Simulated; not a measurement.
# P8Ba6, r2SCAN: a self-consistent calculation at fixed positions

Program: an electronic-structure code (development build), plane waves with its own PAW datasets. The cell is a slab in vacuum. It was generated, and needn't be a real material.

## Input

Lengths are in Å, energies in eV and positions fractional. Keys for the starting density, mixing and convergence are left out.

```yaml
crystal:
  lattice:
    - [9.486031, 0.0, 0.0]
    - [-1.880358, -5.93531, 0.0]
    - [0.0, 0.0, 17.02432]
  atoms:
    - { symbol: P, position: [0.847489, 0.339195, 0.017486] }
    - { symbol: P, position: [0.127648, 0.94968, 0.181038] }
    - { symbol: P, position: [0.33969, 0.836814, 0.41025] }
    - { symbol: P, position: [0.659533, 0.508103, 0.236523] }
    - { symbol: P, position: [0.013909, 0.184035, 0.259186] }
    - { symbol: P, position: [0.98489, 0.152047, 0.40026] }
    - { symbol: P, position: [0.514115, 0.657042, 0.183966] }
    - { symbol: P, position: [0.462315, 0.601533, 0.033133] }
    - { symbol: Ba, position: [0.179498, 0.487166, 0.117883] }
    - { symbol: Ba, position: [0.860154, 0.823273, 0.106588] }
    - { symbol: Ba, position: [0.663916, 0.968858, 0.332546] }
    - { symbol: Ba, position: [0.304116, 0.297351, 0.347014] }
    - { symbol: Ba, position: [0.018703, 0.693031, 0.329718] }
    - { symbol: Ba, position: [0.518705, 0.145282, 0.113766] }
kpoints:
  mp_grid: { grid: [2, 3, 1], shift: [0.0, 0.0, 0.0] }
magnetization:
  spin_polarized: false
scf:
  occupations: { method: fermi_dirac, width: 0.0754 }
  lower_state_search: "off"
hamiltonian:
  pseudopotentials: { kind: paw }
  xc: r2scan
basis:
  ecutwfc: 500
```

## Result

- Free energy: -41867.2414 eV per cell, -2990.5172 eV per atom (its zero depends on the PAW datasets)
- Energy extrapolated to zero smearing: -41867.0651 eV per cell
- Valence electrons: 100
- k-points at the start of the run: 4
- Spin: not polarised

Electrons near each atom are the smooth valence density's integral over a sphere (radii in Å: P 1.39, Ba 1.40). The spheres may overlap, only waves up to 11 Å⁻¹ are summed, and the values aren't ionic charges.

| Atom | Electrons |
|---|---|
| P 1 | 4.04 |
| P 2 | 4.51 |
| P 3 | 4.17 |
| P 4 | 4.65 |
| P 5 | 4.46 |
| P 6 | 4.34 |
| P 7 | 4.62 |
| P 8 | 4.17 |
| Ba 9 | 7.39 |
| Ba 10 | 7.42 |
| Ba 11 | 7.36 |
| Ba 12 | 7.38 |
| Ba 13 | 7.39 |
| Ba 14 | 7.35 |

Long-wave Fourier components of the smooth valence density, as the integral over the cell of the density times exp(-iG·r), in electrons:

| h k l | d, Å | Re | Im |
|---|---|---|---|
| 0 0 1 | 17.024 | 12.7 | -68.7 |
| 1 0 0 | 9.043 | 2.96 | -2.17 |
| 0 0 2 | 8.512 | -10.9 | -4.06 |
| 1 0 1 | 7.986 | -6.33 | 3.44 |
| 1 0 -1 | 7.986 | -1.46 | 9.64 |
| 1 0 2 | 6.198 | 0.61 | 4.83 |
| 1 0 -2 | 6.198 | -6.31 | -4.51 |
| 0 1 0 | 5.935 | 1.22 | 1.78 |
| 1 -1 0 | 5.836 | 5.56 | 6.52 |
| 0 0 3 | 5.675 | 10.5 | -20.2 |
| 0 1 1 | 5.604 | -6.92 | -1.91 |
| 0 1 -1 | 5.604 | -11.2 | 3.78 |
| 1 -1 1 | 5.521 | 3.22 | -7.74 |
| 1 -1 -1 | 5.521 | -1.92 | 6.26 |

This state isn't known to be the ground state.
